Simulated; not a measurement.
# Eu2Ag2Ge2, PBE: a self-consistent calculation at fixed positions

Program: an electronic-structure code (development build), plane waves with its own PAW datasets. The cell is a known structure type with other elements put in, at an estimated volume. It was generated, and needn't be a real material.

## Input

Lengths are in Å, energies in eV and positions fractional. Keys for the starting density, mixing and convergence are left out.

```yaml
crystal:
  lattice:
    - [2.32436556, 4.02591633, 0.0]
    - [-2.32436556, 4.02591633, 0.0]
    - [0.0, 0.0, 7.8881732]
  atoms:
    - { symbol: Eu, position: [0.0, 0.0, 0.25], spin: 7.0 }
    - { symbol: Eu, position: [0.0, 0.0, 0.75], spin: -7.0 }
    - { symbol: Ag, position: [0.3333, 0.3334, 0.0052], spin: 0.0 }
    - { symbol: Ag, position: [0.6666, 0.6667, 0.5052], spin: 0.0 }
    - { symbol: Ge, position: [0.3333, 0.3334, 0.4547], spin: 0.0 }
    - { symbol: Ge, position: [0.6666, 0.6667, 0.9547], spin: 0.0 }
kpoints:
  mp_grid: { grid: [5, 5, 3], shift: [0.0, 0.0, 0.5] }
magnetization:
  spin_polarized: true
scf:
  occupations: { method: fermi_dirac }
hamiltonian:
  pseudopotentials: { kind: paw }
  xc: pbe
basis:
  ecutwfc: 420
```

## Result

- Free energy: -41307.0014 eV per cell, -6884.5002 eV per atom (its zero depends on the PAW datasets)
- Energy extrapolated to zero smearing: -41306.8555 eV per cell
- Valence electrons: 100
- k-points at the start of the run: 38
- Spin: collinear
- Total spin moment of the cell: about 0.0 μB

Electrons near each atom are the smooth valence density's integral over a sphere (radii in Å: Eu 1.40, Ag 1.40, Ge 1.40). The spheres may overlap, only waves up to 11 Å⁻¹ are summed, and the values aren't ionic charges. The spin moments are the program's own, from other spheres that don't overlap.

| Atom | Electrons | Spin moment, μB |
|---|---|---|
| Eu 1 | 14.72 | 6.66 |
| Eu 2 | 14.72 | -6.66 |
| Ag 3 | 18.09 | 0.01 |
| Ag 4 | 18.09 | -0.01 |
| Ge 5 | 12.89 | -0.01 |
| Ge 6 | 12.89 | 0.01 |

Long-wave Fourier components of the smooth valence density, as the integral over the cell of the density times exp(-iG·r), in electrons:

| h k l | d, Å | Re | Im |
|---|---|---|---|
| 0 1 0 | 4.026 | -2.27 | 0.01 |
| 1 0 0 | 4.026 | -2.27 | -0.01 |
| 1 1 0 | 4.026 | -2.26 | 0.00 |
| 0 0 2 | 3.944 | 24.6 | 10.1 |
| 0 1 1 | 3.586 | -6.01 | -6.79 |
| 0 1 -1 | 3.586 | 6.01 | -6.79 |
| 1 0 1 | 3.586 | -6.01 | -6.79 |
| 1 0 -1 | 3.586 | 6.01 | -6.79 |
| 1 1 1 | 3.586 | 6.01 | 6.79 |
| 1 1 -1 | 3.586 | -6.01 | 6.79 |
| 0 1 2 | 2.817 | -38.1 | -4.23 |
| 0 1 -2 | 2.817 | -38.1 | 4.24 |
| 1 0 2 | 2.817 | -38.1 | -4.24 |
| 1 0 -2 | 2.817 | -38.1 | 4.23 |

This state isn't known to be the ground state.
